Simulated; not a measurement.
# SrTiO3, PBE +U: a self-consistent calculation at fixed positions

Program: an electronic-structure code (development build), plane waves with its own PAW datasets. The cell is a known structure type with other elements put in, then strained and with its atoms displaced. It was generated, and needn't be a real material.

## Input

Lengths are in Å, energies in eV and positions fractional. Keys for the starting density, mixing and convergence are left out.

```yaml
crystal:
  lattice:
    - [3.941094, -0.000128, 0.033229]
    - [-0.000128, 3.946389, -0.034099]
    - [0.03338, -0.034254, 3.979944]
  atoms:
    - { symbol: Sr, position: [0.980723, 0.035947, 0.008728] }
    - { symbol: Ti, position: [0.479731, 0.511891, 0.498084] }
    - { symbol: O, position: [0.507002, 0.456737, 0.012677] }
    - { symbol: O, position: [0.508318, 0.99172, 0.501501] }
    - { symbol: O, position: [0.049889, 0.494693, 0.503043] }
kpoints:
  mp_grid: { grid: [5, 5, 5], shift: [0.0, 0.0, 0.5] }
magnetization:
  spin_polarized: true
scf:
  occupations: { method: cold, width: 0.0538 }
hamiltonian:
  pseudopotentials: { kind: paw }
  xc: pbe
  hubbard:
    projectors: all-electron-ortho-atomic
    sites:
      - { species: Ti, l: d, u_eff: 3.76 }
      - { species: O, l: p, u_eff: 2.6 }
basis:
  ecutwfc: 420
```

## Result

- Free energy: -7747.9690 eV per cell, -1549.5938 eV per atom (its zero depends on the PAW datasets)
- Energy extrapolated to zero smearing: -7747.9690 eV per cell
- Valence electrons: 40
- k-points at the start of the run: 63
- Spin: collinear, with every site's spin moment under 0.01 μB

Electrons near each atom are the smooth valence density's integral over a sphere (radii in Å: Sr 1.40, Ti 1.40, O 0.95). The spheres may overlap, only waves up to 11 Å⁻¹ are summed, and the values aren't ionic charges.

| Atom | Electrons |
|---|---|
| Sr 1 | 8.05 |
| Ti 2 | 12.21 |
| O 3 | 5.78 |
| O 4 | 5.78 |
| O 5 | 5.85 |

Long-wave Fourier components of the smooth valence density, as its integral over the cell times exp(-iG·r), in electrons:

| h k l | d, Å | Re | Im |
|---|---|---|---|
| 0 0 1 | 3.979 | -7.60 | -0.72 |
| 0 1 0 | 3.946 | -7.50 | -2.05 |
| 1 0 0 | 3.941 | -7.87 | -1.47 |
| 0 1 -1 | 2.826 | 6.83 | -2.92 |
| 1 0 1 | 2.824 | 6.85 | 2.98 |
| 1 1 0 | 2.789 | 6.58 | 2.12 |
| 1 -1 0 | 2.788 | 6.25 | 3.42 |
| 0 1 1 | 2.778 | 6.42 | -2.56 |
| 1 0 -1 | 2.777 | 6.60 | 2.45 |
| 1 -1 1 | 2.310 | 8.01 | -3.50 |
| 1 1 -1 | 2.284 | 8.14 | -0.20 |
| 1 1 1 | 2.283 | 8.20 | -1.45 |
| 1 -1 -1 | 2.258 | 7.83 | -2.23 |
| 0 0 2 | 1.990 | 16.1 | -0.80 |

This state isn't known to be the ground state.
